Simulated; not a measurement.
# Pt2Sn2Hf2, PBEsol: a self-consistent calculation at fixed positions

Program: an electronic-structure code (development build), plane waves with its own PAW datasets. The cell is a known structure type with other elements put in, at an estimated volume, with no exact symmetry. It was generated, and needn't be a real material.

## Input

Lengths are in Å, energies in eV and positions fractional. Keys for the starting density, mixing and convergence are left out.

```yaml
crystal:
  lattice:
    - [-3.08479582, 0.04223975, 2.98310508]
    - [3.28518845, -0.13411901, 3.18349771]
    - [-0.17635876, 6.32773461, -0.09187926]
  atoms:
    - { symbol: Pt, position: [0.018104, 0.988784, 0.496784] }
    - { symbol: Pt, position: [0.486546, 0.492559, 0.00089] }
    - { symbol: Sn, position: [0.00952, 0.987411, 0.00453] }
    - { symbol: Sn, position: [0.494485, 0.490917, 0.503233] }
    - { symbol: Hf, position: [0.964719, 0.504981, 0.225189] }
    - { symbol: Hf, position: [0.478232, 0.995035, 0.745284] }
kpoints:
  mp_grid: { grid: [4, 4, 3], shift: [0.0, 0.0, 0.5] }
magnetization:
  spin_polarized: false
scf:
  occupations: { method: fermi_dirac }
  lower_state_search: "off"
hamiltonian:
  pseudopotentials: { kind: paw }
  xc: pbesol
basis:
  ecutwfc: 420
```

## Result

- Free energy: -67863.9521 eV per cell, -11310.6587 eV per atom (its zero depends on the PAW datasets)
- Energy extrapolated to zero smearing: -67863.8971 eV per cell
- Valence electrons: 116
- k-points at the start of the run: 26
- Spin: not polarised

Electrons near each atom are the smooth valence density's integral over a sphere (radii in Å: Pt 1.40, Sn 1.40, Hf 1.40). The spheres may overlap, only waves up to 11 Å⁻¹ are summed, and the values aren't ionic charges.

| Atom | Electrons |
|---|---|
| Pt 1 | 17.05 |
| Pt 2 | 17.15 |
| Sn 3 | 12.62 |
| Sn 4 | 12.51 |
| Hf 5 | 24.39 |
| Hf 6 | 24.34 |

Long-wave Fourier components of the smooth valence density, as the integral over the cell of the density times exp(-iG·r), in electrons:

| h k l | d, Å | Re | Im |
|---|---|---|---|
| 0 0 1 | 6.319 | 2.93 | -0.24 |
| 0 1 0 | 4.566 | -0.03 | 1.92 |
| 1 0 0 | 4.288 | -0.37 | -1.99 |
| 0 1 -1 | 3.809 | -10.3 | -38.9 |
| 0 1 1 | 3.602 | -9.88 | 37.6 |
| 1 0 1 | 3.578 | 4.08 | -37.3 |
| 1 0 -1 | 3.519 | -9.42 | 38.7 |
| 1 -1 0 | 3.176 | 4.20 | -9.54 |
| 0 0 2 | 3.159 | 4.62 | -7.15 |
| 1 1 0 | 3.078 | 3.91 | -4.46 |
| 1 -1 1 | 2.902 | -4.42 | -0.16 |
| 1 1 -1 | 2.797 | -1.77 | 1.39 |
| 1 -1 -1 | 2.778 | 0.51 | 1.68 |
| 1 1 1 | 2.738 | -2.36 | 0.23 |

This state isn't known to be the ground state.
